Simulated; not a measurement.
# In4As4Ca2, r2SCAN: a self-consistent calculation at fixed positions

Program: an electronic-structure code (development build), plane waves with its own PAW datasets. The cell matches entry 7707644 of the Crystallography Open Database, at 1.019 times its volume per atom.

## Input

Lengths are in Å, energies in eV and positions fractional. Keys for the starting density, mixing and convergence are left out.

```yaml
crystal:
  lattice:
    - [4.174708, 0.0, 0.0]
    - [-2.087354, 3.615407, 0.0]
    - [0.0, 0.0, 17.839275]
  atoms:
    - { symbol: In, position: [0.33333, 0.66667, 0.17198] }
    - { symbol: In, position: [0.66667, 0.33333, 0.67198] }
    - { symbol: In, position: [0.33333, 0.66667, 0.32802] }
    - { symbol: In, position: [0.66667, 0.33333, 0.82802] }
    - { symbol: As, position: [0.33333, 0.66667, 0.60362] }
    - { symbol: As, position: [0.66667, 0.33333, 0.10362] }
    - { symbol: As, position: [0.33333, 0.66667, 0.89638] }
    - { symbol: As, position: [0.66667, 0.33333, 0.39638] }
    - { symbol: Ca, position: [0.0, 0.0, 0.0] }
    - { symbol: Ca, position: [0.0, 0.0, 0.5] }
kpoints:
  mp_grid: { grid: [5, 5, 1], shift: [0.0, 0.0, 0.0] }
magnetization:
  spin_polarized: false
scf:
  occupations: { method: fermi_dirac }
  lower_state_search: "off"
hamiltonian:
  pseudopotentials: { kind: paw }
  xc: r2scan
basis:
  ecutwfc: 500
```

## Result

- Free energy: -45556.6582 eV per cell, -4555.6658 eV per atom (its zero depends on the PAW datasets)
- Energy extrapolated to zero smearing: -45556.6539 eV per cell
- Valence electrons: 132
- k-points at the start of the run: 5
- Spin: not polarised

Electrons near each atom are the smooth valence density's integral over a sphere (radii in Å: In 1.40, As 1.40, Ca 1.40). The spheres may overlap, only waves up to 11 Å⁻¹ are summed, and the values aren't ionic charges.

| Atom | Electrons |
|---|---|
| In 1 | 11.47 |
| In 2 | 11.47 |
| In 3 | 11.47 |
| In 4 | 11.47 |
| As 5 | 14.21 |
| As 6 | 14.21 |
| As 7 | 14.21 |
| As 8 | 14.21 |
| Ca 9 | 8.39 |
| Ca 10 | 8.39 |

Long-wave Fourier components of the smooth valence density, as its integral over the cell times exp(-iG·r), in electrons:

| h k l | d, Å | Re | Im |
|---|---|---|---|
| 0 0 2 | 8.920 | 6.52 | 0.00 |
| 0 0 4 | 4.460 | -42.8 | 0.00 |
| 0 1 0 | 3.615 | -27.4 | 0.00 |
| 1 0 0 | 3.615 | -27.4 | 0.00 |
| 1 -1 0 | 3.615 | -27.4 | 0.00 |
| 0 1 1 | 3.543 | 2.77 | 0.00 |
| 0 1 -1 | 3.543 | -2.77 | 0.00 |
| 1 0 1 | 3.543 | -2.77 | 0.00 |
| 1 0 -1 | 3.543 | 2.77 | 0.00 |
| 1 -1 1 | 3.543 | 2.77 | 0.00 |
| 1 -1 -1 | 3.543 | -2.77 | 0.00 |
| 0 1 2 | 3.351 | 15.6 | 0.00 |
| 0 1 -2 | 3.351 | 15.6 | 0.00 |
| 1 0 2 | 3.351 | 15.6 | 0.00 |

This state isn't known to be the ground state.
